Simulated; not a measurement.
# Fe2Nd2As4, PBE +U: a self-consistent calculation at fixed positions

Program: an electronic-structure code (development build), plane waves with its own PAW datasets. The cell is a known structure type with other elements put in, at an estimated volume. It was generated, and needn't be a real material.

## Input

Lengths are in Å, energies in eV and positions fractional. Keys for the starting density, mixing and convergence are left out.

```yaml
crystal:
  lattice:
    - [3.97593255, 0.0, 0.0]
    - [0.0, 3.97593255, 0.0]
    - [0.0, 0.0, 10.08264147]
  atoms:
    - { symbol: Fe, position: [0.75, 0.25, 0.5], spin: 4.0 }
    - { symbol: Fe, position: [0.25, 0.75, 0.5], spin: 4.0 }
    - { symbol: Nd, position: [0.25, 0.25, 0.23624], spin: 3.0 }
    - { symbol: Nd, position: [0.75, 0.75, 0.76376], spin: 3.0 }
    - { symbol: As, position: [0.75, 0.25, 0.0] }
    - { symbol: As, position: [0.25, 0.75, 0.0] }
    - { symbol: As, position: [0.75, 0.75, 0.33484] }
    - { symbol: As, position: [0.25, 0.25, 0.66516] }
kpoints:
  mp_grid: { grid: [5, 5, 2], shift: [0.5, 0.5, 0.0] }
magnetization:
  spin_polarized: true
scf:
  occupations: { method: fermi_dirac }
hamiltonian:
  pseudopotentials: { kind: paw }
  xc: pbe
  hubbard:
    projectors: all-electron-ortho-atomic
    sites:
      - { species: Fe, l: d, u_eff: 2.98 }
      - { species: Nd, l: f, u_eff: 5.13 }
basis:
  ecutwfc: 420
```

## Result

- Free energy: -43048.7131 eV per cell, -5381.0891 eV per atom (its zero depends on the PAW datasets)
- Energy extrapolated to zero smearing: -43048.6697 eV per cell
- Valence electrons: 120
- k-points at the start of the run: 26 (the crystal's symmetry wasn't imposed)
- Spin: collinear
- Total spin moment of the cell: about 12.3 μB

Electrons near each atom are the smooth valence density's integral over a sphere (radii in Å: Fe 1.40, Nd 1.40, As 1.40). The spheres may overlap, only waves up to 11 Å⁻¹ are summed, and the values aren't ionic charges. The spin moments are the program's own, from other spheres that don't overlap.

| Atom | Electrons | Spin moment, μB |
|---|---|---|
| Fe 1 | 15.45 | 2.96 |
| Fe 2 | 15.45 | 2.96 |
| Nd 3 | 11.52 | 3.02 |
| Nd 4 | 11.52 | 3.02 |
| As 5 | 13.98 | -0.01 |
| As 6 | 13.98 | -0.01 |
| As 7 | 14.30 | 0.00 |
| As 8 | 14.30 | 0.00 |

Long-wave Fourier components of the smooth valence density, as its integral over the cell times exp(-iG·r), in electrons:

| h k l | d, Å | Re | Im |
|---|---|---|---|
| 0 0 1 | 10.083 | -14.5 | 0.00 |
| 0 0 2 | 5.041 | 20.9 | 0.00 |
| 0 1 1 | 3.699 | 3.35 | 0.00 |
| 0 1 -1 | 3.699 | -3.38 | 0.00 |
| 1 0 1 | 3.699 | 3.36 | 0.01 |
| 1 0 -1 | 3.699 | -3.36 | -0.01 |
| 0 0 3 | 3.361 | 15.0 | 0.00 |
| 0 1 2 | 3.122 | -20.4 | 0.00 |
| 0 1 -2 | 3.122 | 20.5 | 0.00 |
| 1 0 2 | 3.122 | -20.4 | -0.01 |
| 1 0 -2 | 3.122 | 20.4 | 0.01 |
| 1 1 0 | 2.811 | 10.1 | -0.01 |
| 1 -1 0 | 2.811 | -10.1 | 0.01 |
| 1 1 1 | 2.708 | 5.84 | 0.00 |

A later search on this cell and these settings reached a lower state, so the state above isn't the ground state. An open f shell has many self-consistent states, and a run often ends in a higher one.
